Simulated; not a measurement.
# P2Sn2, PBE with spin-orbit coupling: a self-consistent calculation at fixed positions

Program: an electronic-structure code (development build), plane waves with its own PAW datasets. The cell is a known structure type with other elements put in, at an estimated volume. It was generated, and needn't be a real material.

## Input

Lengths are in Å, energies in eV and positions fractional. Keys for the starting density, mixing and convergence are left out.

```yaml
crystal:
  lattice:
    - [4.758947, 0.0, 0.0]
    - [0.0, 4.758947, 0.0]
    - [0.0, 0.0, 4.072847]
  atoms:
    - { symbol: P, position: [0.5, 0.5, 0.0] }
    - { symbol: Sn, position: [0.0, 0.5, 0.5] }
    - { symbol: Sn, position: [0.5, 0.0, 0.5] }
    - { symbol: P, position: [0.0, 0.0, 0.0] }
kpoints:
  mp_grid: { grid: [4, 4, 5], shift: [0.5, 0.5, 0.0] }
magnetization:
  noncollinear: true
  spin_orbit: true
scf:
  occupations: { method: fermi_dirac }
hamiltonian:
  pseudopotentials: { kind: paw_fr }
  xc: pbe
basis:
  ecutwfc: 420
```

## Result

- Free energy: -13562.4150 eV per cell, -3390.6037 eV per atom (its zero depends on the PAW datasets)
- Energy extrapolated to zero smearing: -13562.3731 eV per cell
- Valence electrons: 38
- k-points at the start of the run: 9
- Spin: spinor wavefunctions, with every site's spin moment under 0.01 μB

Electrons near each atom are the smooth valence density's integral over a sphere (radii in Å: P 1.39, Sn 1.40). The spheres may overlap, only waves up to 11 Å⁻¹ are summed, and the values aren't ionic charges.

| Atom | Electrons |
|---|---|
| P 1 | 4.08 |
| Sn 2 | 12.04 |
| Sn 3 | 12.04 |
| P 4 | 4.08 |

Long-wave Fourier components of the smooth valence density, as its integral over the cell times exp(-iG·r), in electrons:

| h k l | d, Å | Re | Im |
|---|---|---|---|
| 0 0 1 | 4.073 | -14.4 | 0.00 |
| 1 1 0 | 3.365 | -13.4 | 0.00 |
| 1 -1 0 | 3.365 | -13.4 | 0.00 |
| 1 1 1 | 2.594 | 16.4 | 0.00 |
| 1 1 -1 | 2.594 | 16.4 | 0.00 |
| 1 -1 1 | 2.594 | 16.4 | 0.00 |
| 1 -1 -1 | 2.594 | 16.4 | 0.00 |
| 0 2 0 | 2.380 | 14.6 | 0.00 |
| 2 0 0 | 2.380 | 14.6 | 0.00 |
| 0 2 1 | 2.054 | -10.2 | 0.00 |
| 0 2 -1 | 2.054 | -10.2 | 0.00 |
| 2 0 1 | 2.054 | -10.2 | 0.00 |
| 2 0 -1 | 2.054 | -10.2 | 0.00 |
| 0 0 2 | 2.036 | 11.3 | 0.00 |

This state isn't known to be the ground state.
